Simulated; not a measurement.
# NiSnF6, r2SCAN with spin-orbit coupling: a self-consistent calculation at fixed positions

Program: an electronic-structure code (development build), plane waves with its own PAW datasets. The cell matches entry 1537436 of the Crystallography Open Database, at 1.022 times its volume per atom.

## Input

Lengths are in Å, energies in eV and positions fractional. Keys for the starting density, mixing and convergence are left out.

```yaml
crystal:
  lattice:
    - [2.594973, 4.494622, 0.0]
    - [-2.594973, 4.494622, 0.0]
    - [-2.594973, 1.498204, 4.62146]
  atoms:
    - { symbol: Ni, position: [0.5, 0.0, 0.5], spin: 2, spin_axis: [-0.47114, 0.27201, 0.83907] }
    - { symbol: Sn, position: [0.0, 0.0, 0.0] }
    - { symbol: F, position: [0.421, 0.56, 0.249] }
    - { symbol: F, position: [0.019, 0.172, 0.249] }
    - { symbol: F, position: [0.809, 0.77, 0.249] }
    - { symbol: F, position: [0.579, 0.44, 0.751] }
    - { symbol: F, position: [0.981, 0.828, 0.751] }
    - { symbol: F, position: [0.191, 0.23, 0.751] }
kpoints:
  mp_grid: { grid: [4, 5, 4], shift: [0.5, 0.5, 0.5] }
magnetization:
  noncollinear: true
  spin_orbit: true
scf:
  occupations: { method: fermi_dirac }
hamiltonian:
  pseudopotentials: { kind: paw_fr }
  xc: r2scan
basis:
  ecutwfc: 500
```

## Result

- Free energy: -16730.9554 eV per cell, -2091.3694 eV per atom (its zero depends on the PAW datasets)
- Energy extrapolated to zero smearing: -16730.9554 eV per cell
- Valence electrons: 74
- k-points at the start of the run: 40
- Spin: spinor wavefunctions
- Total spin moment of the cell: about (-0.9, 0.5, 1.7) μB

Electrons near each atom are the smooth valence density's integral over a sphere (radii in Å: Ni 1.38, Sn 1.40, F 0.96). The spheres may overlap, only waves up to 11 Å⁻¹ are summed, and the values aren't ionic charges. The spin moments are the program's own, under a smooth weight round each atom that overlaps its neighbours', so an atom can show some of a neighbour's spin and they needn't add up to the total.

| Atom | Electrons | Spin moment (x, y, z), μB |
|---|---|---|
| Ni 1 | 16.36 | -0.83, 0.48, 1.48 |
| Sn 2 | 12.83 | 0.00, 0.00, 0.01 |
| F 3 | 6.72 | -0.02, 0.01, 0.03 |
| F 4 | 6.72 | -0.02, 0.01, 0.03 |
| F 5 | 6.72 | -0.02, 0.01, 0.03 |
| F 6 | 6.72 | -0.02, 0.01, 0.03 |
| F 7 | 6.72 | -0.02, 0.01, 0.03 |
| F 8 | 6.72 | -0.02, 0.01, 0.03 |

Long-wave Fourier components of the smooth valence density, as its integral over the cell times exp(-iG·r), in electrons:

| h k l | d, Å | Re | Im |
|---|---|---|---|
| 0 0 1 | 4.622 | -4.70 | 0.00 |
| 0 1 1 | 4.276 | 0.98 | 0.00 |
| 1 0 0 | 4.276 | 0.98 | 0.00 |
| 1 1 0 | 4.276 | 0.98 | 0.00 |
| 0 1 0 | 3.771 | 19.7 | 0.00 |
| 1 0 -1 | 3.771 | 19.7 | 0.00 |
| 1 1 1 | 3.771 | 19.7 | 0.00 |
| 1 1 -1 | 2.745 | 23.7 | 0.00 |
| 0 1 2 | 2.745 | 23.7 | 0.00 |
| 1 0 1 | 2.745 | 23.7 | 0.00 |
| 1 -1 -1 | 2.595 | 6.16 | 0.00 |
| 1 2 1 | 2.595 | 6.16 | 0.00 |
| 2 1 0 | 2.595 | 6.16 | 0.00 |
| 0 1 -1 | 2.360 | -9.86 | 0.00 |

This state isn't known to be the ground state.
